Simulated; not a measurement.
# Ti2Ge4, r2SCAN: a self-consistent calculation at fixed positions

Program: an electronic-structure code (development build), plane waves with its own PAW datasets. The cell matches entry 1539268 of the Crystallography Open Database, at 0.990 times its volume per atom.

## Input

Lengths are in Å, energies in eV and positions fractional. Keys for the starting density, mixing and convergence are left out.

```yaml
crystal:
  lattice:
    - [0.0, 2.506341, 4.282206]
    - [0.0, -2.506341, 4.282206]
    - [4.416741, 2.506341, 0.0]
  atoms:
    - { symbol: Ti, position: [0.0, 0.0, 0.0] }
    - { symbol: Ti, position: [0.25, 0.25, 0.5] }
    - { symbol: Ge, position: [0.667, 0.333, 0.666] }
    - { symbol: Ge, position: [0.333, 0.667, 0.334] }
    - { symbol: Ge, position: [0.583, 0.917, 0.834] }
    - { symbol: Ge, position: [0.917, 0.583, 0.166] }
kpoints:
  mp_grid: { grid: [5, 5, 4], shift: [0.0, 0.0, 0.0] }
magnetization:
  spin_polarized: false
scf:
  occupations: { method: gaussian, width: 0.0113 }
  lower_state_search: "off"
hamiltonian:
  pseudopotentials: { kind: paw }
  xc: r2scan
basis:
  ecutwfc: 500
```

## Result

- Free energy: -22222.6251 eV per cell, -3703.7708 eV per atom (its zero depends on the PAW datasets)
- Energy extrapolated to zero smearing: -22222.6250 eV per cell
- Valence electrons: 80
- k-points at the start of the run: 33
- Spin: not polarised

Electrons near each atom are the smooth valence density's integral over a sphere (radii in Å: Ti 1.40, Ge 1.40). The spheres may overlap, only waves up to 11 Å⁻¹ are summed, and the values aren't ionic charges.

| Atom | Electrons |
|---|---|
| Ti 1 | 10.99 |
| Ti 2 | 10.99 |
| Ge 3 | 13.17 |
| Ge 4 | 13.17 |
| Ge 5 | 13.17 |
| Ge 6 | 13.17 |

Long-wave Fourier components of the smooth valence density, as its integral over the cell times exp(-iG·r), in electrons:

| h k l | d, Å | Re | Im |
|---|---|---|---|
| 0 1 0 | 3.885 | -2.21 | 2.21 |
| 0 1 -1 | 3.885 | -2.21 | -2.21 |
| 1 0 0 | 3.885 | -2.21 | 2.21 |
| 1 0 1 | 3.885 | -2.21 | -2.21 |
| 1 1 1 | 3.074 | -4.95 | 0.00 |
| 1 1 -1 | 3.074 | -4.95 | 0.00 |
| 0 1 1 | 2.434 | 23.0 | 23.0 |
| 0 1 -2 | 2.434 | 23.0 | -23.0 |
| 1 0 2 | 2.434 | 23.0 | -23.0 |
| 1 0 -1 | 2.434 | 23.0 | 23.0 |
| 1 2 0 | 2.388 | -2.51 | -2.51 |
| 1 2 -1 | 2.388 | -2.51 | 2.51 |
| 2 1 0 | 2.388 | -2.51 | -2.51 |
| 2 1 1 | 2.388 | -2.51 | 2.51 |

This state isn't known to be the ground state.
